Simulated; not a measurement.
# NaTiO2, a composed functional: a self-consistent calculation at fixed positions

Program: an electronic-structure code (development build), plane waves with its own PAW datasets. The cell is a known structure type with other elements put in, at an estimated volume. It was generated, and needn't be a real material.

## Input

Lengths are in Å, energies in eV and positions fractional. Keys for the starting density, mixing and convergence are left out.

```yaml
crystal:
  lattice:
    - [1.51799, 2.629235, 0.0]
    - [-1.51799, 2.629235, 0.0]
    - [0.0, -1.752819, 5.137487]
  atoms:
    - { symbol: Na, position: [0.0, 0.0, 0.0] }
    - { symbol: Ti, position: [0.5, 0.5, 0.5], spin: 1.0 }
    - { symbol: O, position: [0.2375, 0.2375, 0.7125] }
    - { symbol: O, position: [0.7625, 0.7625, 0.2875] }
kpoints:
  mp_grid: { grid: [7, 7, 4], shift: [0, 0, 0] }
magnetization:
  spin_polarized: true
scf:
  occupations: { method: fermi_dirac }
hamiltonian:
  pseudopotentials: { kind: paw }
  xc: { exchange: pbe, correlation: pbe, exx: { coeff: 0.056 } }
basis:
  ecutwfc: 420
```

## Result

- Free energy: -5125.5723 eV per cell, -1281.3931 eV per atom (its zero depends on the PAW datasets)
- Energy extrapolated to zero smearing: -5125.5529 eV per cell
- Valence electrons: 33
- k-points at the start of the run: 60
- Spin: collinear
- Total spin moment of the cell: about 1.0 μB

Electrons near each atom are the smooth valence density's integral over a sphere (radii in Å: Na 1.40, Ti 1.40, O 0.95). The spheres may overlap, only waves up to 11 Å⁻¹ are summed, and the values aren't ionic charges. The spin moments are the program's own, from other spheres that don't overlap.

| Atom | Electrons | Spin moment, μB |
|---|---|---|
| Na 1 | 8.68 | 0.00 |
| Ti 2 | 11.53 | 0.64 |
| O 3 | 5.76 | 0.01 |
| O 4 | 5.76 | 0.01 |

Long-wave Fourier components of the smooth valence density, as its integral over the cell times exp(-iG·r), in electrons:

| h k l | d, Å | Re | Im |
|---|---|---|---|
| 0 0 1 | 5.138 | -4.43 | 0.00 |
| 1 0 0 | 2.592 | 0.48 | 0.00 |
| 1 1 -1 | 2.592 | 0.48 | 0.00 |
| 0 1 0 | 2.592 | 0.48 | 0.00 |
| 0 0 2 | 2.569 | 5.37 | 0.00 |
| 1 0 -1 | 2.488 | 4.56 | 0.00 |
| 0 1 -1 | 2.488 | 4.56 | 0.00 |
| 1 1 0 | 2.488 | 4.56 | 0.00 |
| 1 0 1 | 2.172 | 17.5 | 0.00 |
| 1 1 -2 | 2.172 | 17.5 | 0.00 |
| 0 1 1 | 2.172 | 17.5 | 0.00 |
| 1 0 -2 | 2.000 | 2.80 | 0.00 |
| 0 1 -2 | 2.000 | 2.80 | 0.00 |
| 1 1 1 | 2.000 | 2.80 | 0.00 |

This state isn't known to be the ground state.
